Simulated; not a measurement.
# O4I2V2, r2SCAN: a self-consistent calculation at fixed positions

Program: an electronic-structure code (development build), plane waves with its own PAW datasets. The cell is a known structure type with other elements put in, at an estimated volume. It was generated, and needn't be a real material.

## Input

Lengths are in Å, energies in eV and positions fractional. Keys for the starting density, mixing and convergence are left out.

```yaml
crystal:
  lattice:
    - [2.87707712, 4.98324051, 0.0]
    - [-2.87707712, 4.98324051, 0.0]
    - [-2.87707712, 1.66107652, 4.94434539]
  atoms:
    - { symbol: O, position: [0.5, 0.5, 0.0] }
    - { symbol: O, position: [0.0, 0.5, 0.0] }
    - { symbol: O, position: [0.5, 0.0, 0.0] }
    - { symbol: O, position: [0.5, 0.0, 0.5] }
    - { symbol: I, position: [0.123, 0.754, 0.369] }
    - { symbol: I, position: [0.877, 0.246, 0.631] }
    - { symbol: V, position: [0.381, 0.238, 0.143] }
    - { symbol: V, position: [0.619, 0.762, 0.857] }
kpoints:
  mp_grid: { grid: [4, 4, 4], shift: [0.0, 0.0, 0.5] }
magnetization:
  spin_polarized: true
scf:
  occupations: { method: fermi_dirac }
hamiltonian:
  pseudopotentials: { kind: paw }
  xc: r2scan
basis:
  ecutwfc: 500
```

## Result

- Free energy: -23168.0240 eV per cell, -2896.0030 eV per atom (its zero depends on the PAW datasets)
- Energy extrapolated to zero smearing: -23167.9645 eV per cell
- Valence electrons: 84
- k-points at the start of the run: 32 (the crystal's symmetry wasn't imposed)
- Spin: collinear
- Total spin moment of the cell: about 0.0 μB

Electrons near each atom are the smooth valence density's integral over a sphere (radii in Å: O 0.95, I 1.40, V 1.40). The spheres may overlap, only waves up to 11 Å⁻¹ are summed, and the values aren't ionic charges. The spin moments are the program's own, from other spheres that don't overlap.

| Atom | Electrons | Spin moment, μB |
|---|---|---|
| O 1 | 5.73 | -0.11 |
| O 2 | 5.73 | -0.11 |
| O 3 | 5.73 | -0.11 |
| O 4 | 5.78 | -0.10 |
| I 5 | 14.99 | -0.58 |
| I 6 | 14.99 | -0.58 |
| V 7 | 13.64 | 0.65 |
| V 8 | 13.64 | 0.65 |

Long-wave Fourier components of the smooth valence density, as its integral over the cell times exp(-iG·r), in electrons:

| h k l | d, Å | Re | Im |
|---|---|---|---|
| 0 0 1 | 4.944 | 5.28 | 0.00 |
| 0 1 1 | 4.724 | -6.54 | 0.00 |
| 1 0 0 | 4.724 | -6.54 | 0.00 |
| 1 1 0 | 4.724 | -6.54 | 0.00 |
| 0 1 0 | 4.136 | 2.08 | 0.00 |
| 1 0 -1 | 4.136 | 2.08 | 0.00 |
| 1 1 1 | 4.136 | 2.08 | 0.00 |
| 1 1 -1 | 2.975 | -35.9 | 0.00 |
| 0 1 2 | 2.975 | -35.9 | 0.00 |
| 1 0 1 | 2.975 | -35.9 | 0.00 |
| 1 -1 -1 | 2.877 | 35.2 | 0.00 |
| 1 2 1 | 2.877 | 35.2 | 0.00 |
| 2 1 0 | 2.877 | 35.2 | 0.00 |
| 0 1 -1 | 2.549 | -8.97 | 0.00 |

This state isn't known to be the ground state.
